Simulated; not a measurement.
# Br4N4Hf4, PBE: a self-consistent calculation at fixed positions

Program: an electronic-structure code (development build), plane waves with its own PAW datasets. The cell is strained, with displaced atoms. It was generated, and needn't be a real material.

## Input

Lengths are in Å, energies in eV and positions fractional. Keys for the starting density, mixing and convergence are left out.

```yaml
crystal:
  lattice:
    - [4.043767, 3.502916, -3.3e-05]
    - [-4.042578, 3.501542, 0.003428]
    - [-0.003633, 0.004121, 8.489151]
  atoms:
    - { symbol: Br, position: [0.25043, 0.004393, 0.337552] }
    - { symbol: Br, position: [0.751486, 0.496394, 0.340085] }
    - { symbol: Br, position: [0.750606, 0.001984, 0.657705] }
    - { symbol: Br, position: [0.251633, 0.501222, 0.662291] }
    - { symbol: "N", position: [0.250819, 0.003844, 0.952886] }
    - { symbol: "N", position: [0.753321, 0.505051, 0.958038] }
    - { symbol: "N", position: [0.746632, 0.004061, 0.044501] }
    - { symbol: "N", position: [0.252176, 0.505425, 0.043883] }
    - { symbol: Hf, position: [0.503571, 0.254513, 0.09763] }
    - { symbol: Hf, position: [0.004411, 0.752783, 0.106043] }
    - { symbol: Hf, position: [0.99982, 0.253388, 0.897192] }
    - { symbol: Hf, position: [0.499536, 0.754177, 0.902141] }
kpoints:
  mp_grid: { grid: [4, 4, 2], shift: [0.0, 0.0, 0.0] }
magnetization:
  spin_polarized: false
scf:
  occupations: { method: fermi_dirac }
  lower_state_search: "off"
hamiltonian:
  pseudopotentials: { kind: paw }
  xc: pbe
basis:
  ecutwfc: 420
```

## Result

- Free energy: -75573.4365 eV per cell, -6297.7864 eV per atom (its zero depends on the PAW datasets)
- Energy extrapolated to zero smearing: -75573.4365 eV per cell
- Valence electrons: 152
- k-points at the start of the run: 20
- Spin: not polarised

Electrons near each atom are the smooth valence density's integral over a sphere (radii in Å: Br 1.40, N 1.02, Hf 1.40). The spheres may overlap, only waves up to 11 Å⁻¹ are summed, and the values aren't ionic charges.

| Atom | Electrons |
|---|---|
| Br 1 | 6.18 |
| Br 2 | 6.17 |
| Br 3 | 6.16 |
| Br 4 | 6.17 |
| N 5 | 5.12 |
| N 6 | 5.13 |
| N 7 | 5.12 |
| N 8 | 5.13 |
| Hf 9 | 24.45 |
| Hf 10 | 24.35 |
| Hf 11 | 24.37 |
| Hf 12 | 24.44 |

Long-wave Fourier components of the smooth valence density, as its integral over the cell times exp(-iG·r), in electrons:

| h k l | d, Å | Re | Im |
|---|---|---|---|
| 0 0 1 | 8.489 | 83.6 | -0.38 |
| 1 0 0 | 5.295 | -0.10 | -0.15 |
| 0 1 0 | 5.293 | -0.12 | -0.22 |
| 0 1 1 | 4.494 | 1.04 | 0.10 |
| 1 0 1 | 4.493 | -1.03 | -0.60 |
| 1 0 -1 | 4.492 | -1.28 | 0.10 |
| 0 1 -1 | 4.489 | -1.44 | -0.25 |
| 0 0 2 | 4.245 | 31.2 | -0.24 |
| 1 -1 0 | 4.043 | -1.35 | -0.01 |
| 1 -1 -1 | 3.651 | 53.5 | 0.58 |
| 1 -1 1 | 3.649 | -55.5 | -0.25 |
| 1 1 0 | 3.502 | 0.95 | -0.03 |
| 0 1 2 | 3.314 | 0.91 | -0.33 |
| 1 0 2 | 3.312 | -2.83 | 0.34 |

This state isn't known to be the ground state.
